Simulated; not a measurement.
# Pt4V2, a composed functional: a self-consistent calculation at fixed positions

Program: an electronic-structure code (development build), plane waves with its own PAW datasets. The cell is a known structure type with other elements put in, at an estimated volume. It was generated, and needn't be a real material.

## Input

Lengths are in Å, energies in eV and positions fractional. Keys for the starting density, mixing and convergence are left out.

```yaml
crystal:
  lattice:
    - [0.0, 3.53522746, 3.53522746]
    - [3.53522746, 0.0, 3.53522746]
    - [3.53522746, 3.53522746, 0.0]
  atoms:
    - { symbol: Pt, position: [0.625, 0.625, 0.625] }
    - { symbol: Pt, position: [0.125, 0.625, 0.625] }
    - { symbol: Pt, position: [0.625, 0.625, 0.125] }
    - { symbol: Pt, position: [0.625, 0.125, 0.625] }
    - { symbol: V, position: [0.0, 0.0, 0.0], spin: 2.0 }
    - { symbol: V, position: [0.25, 0.25, 0.25], spin: -2.0 }
kpoints:
  mp_grid: { grid: [3, 3, 3], shift: [0, 0, 0] }
magnetization:
  spin_polarized: true
scf:
  occupations: { method: fermi_dirac }
hamiltonian:
  pseudopotentials: { kind: paw }
  xc: { preset: r2scan0, exx: 0.081 }
basis:
  ecutwfc: 500
```

## Result

The hybrid ran on the mesh above. Its free energy and density were then corrected to a 5×5×5 mesh, by adding the change that an r2SCAN run showed between the two meshes.

- Free energy: -55975.9823 eV per cell, -9329.3304 eV per atom (its zero depends on the PAW datasets)
- Valence electrons: 98
- k-points at the start of the run: 4
- Spin: collinear
- Total spin moment of the cell: about 0.0 μB

Electrons near each atom are the smooth valence density's integral over a sphere (radii in Å: Pt 1.40, V 1.40). The spheres may overlap, only waves up to 11 Å⁻¹ are summed, and the values aren't ionic charges. The spin moments are the program's own, from other spheres that don't overlap.

| Atom | Electrons | Spin moment, μB |
|---|---|---|
| Pt 1 | 17.66 | 0.00 |
| Pt 2 | 17.66 | 0.00 |
| Pt 3 | 17.66 | 0.00 |
| Pt 4 | 17.66 | 0.00 |
| V 5 | 11.90 | 2.41 |
| V 6 | 11.90 | -2.41 |

Long-wave Fourier components of the smooth valence density, as its integral over the cell times exp(-iG·r), in electrons:

| h k l | d, Å | Re | Im |
|---|---|---|---|
| 0 0 1 | 4.082 | -9.20 | 9.20 |
| 0 1 0 | 4.082 | -9.20 | 9.20 |
| 1 0 0 | 4.082 | -9.20 | 9.20 |
| 1 1 1 | 4.082 | -9.20 | -9.20 |
| 1 2 1 | 2.500 | 14.3 | 0.00 |
| 2 1 1 | 2.500 | 14.3 | 0.00 |
| 0 1 -1 | 2.500 | 14.3 | 0.00 |
| 1 0 -1 | 2.500 | 14.3 | 0.00 |
| 1 1 2 | 2.500 | 14.3 | 0.00 |
| 1 -1 0 | 2.500 | 14.3 | 0.00 |
| 1 2 2 | 2.132 | 16.2 | -16.2 |
| 2 1 2 | 2.132 | 16.2 | -16.2 |
| 0 1 2 | 2.132 | 16.2 | 16.2 |
| 0 2 1 | 2.132 | 16.2 | 16.2 |

This state isn't known to be the ground state.
